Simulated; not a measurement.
# Pb4Ge4S16Li8, r2SCAN: a self-consistent calculation at fixed positions

Program: an electronic-structure code (development build), plane waves with its own PAW datasets. The cell is a crystal's, with a point defect. It was generated, and needn't be a real material.

## Input

Lengths are in Å, energies in eV and positions fractional. Keys for the starting density, mixing and convergence are left out.

```yaml
crystal:
  lattice:
    - [-2.886809, 9.517394, 4.011694]
    - [9.36421, -2.81158, 3.693257]
    - [3.340005, 3.264775, -3.863547]
  atoms:
    - { symbol: Pb, position: [0.999254, 0.002366, 0.996905] }
    - { symbol: Pb, position: [0.000609, 0.506957, 0.478196] }
    - { symbol: Pb, position: [0.496594, 0.013176, 0.51453] }
    - { symbol: Pb, position: [0.492017, 0.496944, 0.988777] }
    - { symbol: Ge, position: [0.255794, 0.248897, 0.496702] }
    - { symbol: Ge, position: [0.246544, 0.738601, 0.014422] }
    - { symbol: Ge, position: [0.733609, 0.243765, 0.013647] }
    - { symbol: Ge, position: [0.755051, 0.754241, 0.483941] }
    - { symbol: S, position: [0.235843, 0.226195, 0.116324] }
    - { symbol: S, position: [0.231576, 0.743564, 0.662493] }
    - { symbol: S, position: [0.728787, 0.221623, 0.646767] }
    - { symbol: S, position: [0.738517, 0.73868, 0.141336] }
    - { symbol: S, position: [0.256251, 0.062646, 0.656564] }
    - { symbol: S, position: [0.271007, 0.573586, 0.165743] }
    - { symbol: Li, position: [0.764438, 0.067929, 0.143294] }
    - { symbol: S, position: [0.767168, 0.569169, 0.677512] }
    - { symbol: S, position: [0.429256, 0.427153, 0.554099] }
    - { symbol: S, position: [0.421886, 0.924055, 0.028479] }
    - { symbol: S, position: [0.929489, 0.431303, 0.048579] }
    - { symbol: S, position: [0.928796, 0.93408, 0.535299] }
    - { symbol: S, position: [0.075157, 0.27699, 0.658955] }
    - { symbol: S, position: [0.06156, 0.756694, 0.180429] }
    - { symbol: S, position: [0.579467, 0.28354, 0.145981] }
    - { symbol: S, position: [0.578499, 0.776032, 0.664802] }
    - { symbol: Li, position: [0.373509, 0.118214, 0.011816] }
    - { symbol: Li, position: [0.375155, 0.626132, 0.514236] }
    - { symbol: Li, position: [0.880447, 0.129675, 0.498268] }
    - { symbol: Li, position: [0.881231, 0.633295, 0.000761] }
    - { symbol: Li, position: [0.124527, 0.371547, 0.007138] }
    - { symbol: S, position: [0.124851, 0.876834, 0.500659] }
    - { symbol: Li, position: [0.633266, 0.38592, 0.471176] }
    - { symbol: Li, position: [0.627634, 0.874461, 0.996568] }
kpoints:
  mp_grid: { grid: [2, 2, 3], shift: [0.5, 0.0, 0.5] }
magnetization:
  spin_polarized: false
scf:
  occupations: { method: fermi_dirac, width: 0.0226 }
  lower_state_search: "off"
hamiltonian:
  pseudopotentials: { kind: paw }
  xc: r2scan
total_charge: 1
basis:
  ecutwfc: 500
```

## Result

- Free energy: -81054.6551 eV per cell, -2532.9580 eV per atom (its zero depends on the PAW datasets)
- Energy extrapolated to zero smearing: -81054.6486 eV per cell
- Valence electrons: 231
- k-points at the start of the run: 6
- Spin: not polarised

Electrons near each atom are the smooth valence density's integral over a sphere (radii in Å: Pb 1.40, Ge 1.40, S 1.32, Li 1.40). The spheres may overlap, only waves up to 11 Å⁻¹ are summed, and the values aren't ionic charges.

| Atom | Electrons |
|---|---|
| Pb 1 | 11.85 |
| Pb 2 | 11.82 |
| Pb 3 | 11.81 |
| Pb 4 | 11.82 |
| Ge 5 | 13.46 |
| Ge 6 | 13.84 |
| Ge 7 | 13.59 |
| Ge 8 | 13.57 |
| S 9 | 5.35 |
| S 10 | 5.49 |
| S 11 | 5.37 |
| S 12 | 5.48 |
| S 13 | 5.55 |
| S 14 | 5.67 |
| Li 15 | 3.02 |
| S 16 | 5.42 |
| S 17 | 5.40 |
| S 18 | 5.43 |
| S 19 | 5.35 |
| S 20 | 5.42 |
| S 21 | 5.39 |
| S 22 | 5.43 |
| S 23 | 5.68 |
| S 24 | 5.42 |
| Li 25 | 3.03 |
| Li 26 | 2.83 |
| Li 27 | 2.93 |
| Li 28 | 3.04 |
| Li 29 | 2.94 |
| S 30 | 5.26 |
| Li 31 | 2.87 |
| Li 32 | 2.88 |

Long-wave Fourier components of the smooth valence density, as its integral over the cell times exp(-iG·r), in electrons:

| h k l | d, Å | Re | Im |
|---|---|---|---|
| 1 0 0 | 9.950 | 1.47 | -5.18 |
| 0 1 0 | 9.663 | -0.26 | 2.78 |
| 1 -1 0 | 8.686 | 1.15 | -7.75 |
| 0 0 1 | 5.952 | -1.50 | 0.03 |
| 1 1 0 | 5.937 | 0.98 | 3.38 |
| 0 1 1 | 5.492 | -2.09 | 3.40 |
| 1 0 1 | 5.467 | -3.50 | -3.69 |
| 2 -1 0 | 5.271 | 2.07 | -0.83 |
| 1 -2 0 | 5.142 | 2.34 | -2.90 |
| 2 0 0 | 4.975 | -15.5 | -2.58 |
| 1 -1 -1 | 4.965 | -13.6 | 0.69 |
| 1 -1 1 | 4.857 | -19.1 | 4.92 |
| 0 2 0 | 4.831 | -17.5 | 0.38 |
| 1 0 -1 | 4.811 | -3.09 | 3.95 |

This state isn't known to be the ground state.
